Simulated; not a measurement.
# SnSe4Cu2Hg, LDA: a self-consistent calculation at fixed positions

Program: an electronic-structure code (development build), plane waves with its own PAW datasets. The cell is strained, with displaced atoms. It was generated, and needn't be a real material.

## Input

Lengths are in Å, energies in eV and positions fractional. Keys for the starting density, mixing and convergence are left out.

```yaml
crystal:
  lattice:
    - [-0.052283, 5.912629, -0.015451]
    - [5.810058, -0.052283, -0.047882]
    - [2.925785, 2.945306, -5.608679]
  atoms:
    - { symbol: Sn, position: [0.499674, 0.511196, 0.000228] }
    - { symbol: Se, position: [0.397305, 0.394584, 0.732882] }
    - { symbol: Se, position: [0.583042, 0.114632, 0.288379] }
    - { symbol: Se, position: [0.909301, 0.89422, 0.706473] }
    - { symbol: Se, position: [0.111396, 0.604906, 0.297763] }
    - { symbol: Cu, position: [0.74601, 0.26329, 0.496776], spin: 1, spin_axis: [0.41929, 0.42209, -0.80377] }
    - { symbol: Cu, position: [0.258861, 0.741698, 0.504688], spin: 1, spin_axis: [0.41929, 0.42209, -0.80377] }
    - { symbol: Hg, position: [0.995172, 0.988598, 0.009936] }
kpoints:
  mp_grid: { grid: [4, 4, 3], shift: [0.5, 0.0, 0.0] }
magnetization:
  noncollinear: true
  spin_orbit: false
scf:
  occupations: { method: fermi_dirac }
hamiltonian:
  pseudopotentials: { kind: paw }
  xc: lda
total_charge: 1
basis:
  ecutwfc: 420
```

## Result

- Free energy: -54056.8505 eV per cell, -6757.1063 eV per atom (its zero depends on the PAW datasets)
- Energy extrapolated to zero smearing: -54056.7827 eV per cell
- Valence electrons: 135
- k-points at the start of the run: 24
- Spin: spinor wavefunctions, with every site's spin moment under 0.01 μB

Electrons near each atom are the smooth valence density's integral over a sphere (radii in Å: Sn 1.40, Se 1.40, Cu 1.40, Hg 1.40). The spheres may overlap, only waves up to 11 Å⁻¹ are summed, and the values aren't ionic charges.

| Atom | Electrons |
|---|---|
| Sn 1 | 12.25 |
| Se 2 | 15.04 |
| Se 3 | 15.02 |
| Se 4 | 14.97 |
| Se 5 | 15.03 |
| Cu 6 | 18.51 |
| Cu 7 | 18.69 |
| Hg 8 | 18.56 |

Long-wave Fourier components of the smooth valence density, as its integral over the cell times exp(-iG·r), in electrons:

| h k l | d, Å | Re | Im |
|---|---|---|---|
| 0 0 1 | 5.576 | -18.9 | -0.50 |
| 1 0 1 | 5.235 | 4.89 | 1.04 |
| 1 0 0 | 5.211 | 3.39 | -2.35 |
| 0 1 1 | 5.188 | 5.56 | -0.81 |
| 0 1 0 | 5.117 | 2.70 | 1.38 |
| 1 -1 0 | 4.181 | -6.86 | -3.36 |
| 1 1 1 | 4.107 | -7.23 | 3.84 |
| 1 -1 -1 | 3.358 | 55.0 | -43.0 |
| 1 -1 1 | 3.332 | 53.5 | 44.4 |
| 1 1 2 | 3.332 | 48.3 | -47.1 |
| 1 1 0 | 3.282 | 52.8 | 43.7 |
| 0 1 2 | 3.155 | 6.67 | -2.13 |
| 1 0 2 | 3.155 | 7.26 | -1.37 |
| 1 0 -1 | 3.139 | 3.79 | -0.38 |

This state isn't known to be the ground state.
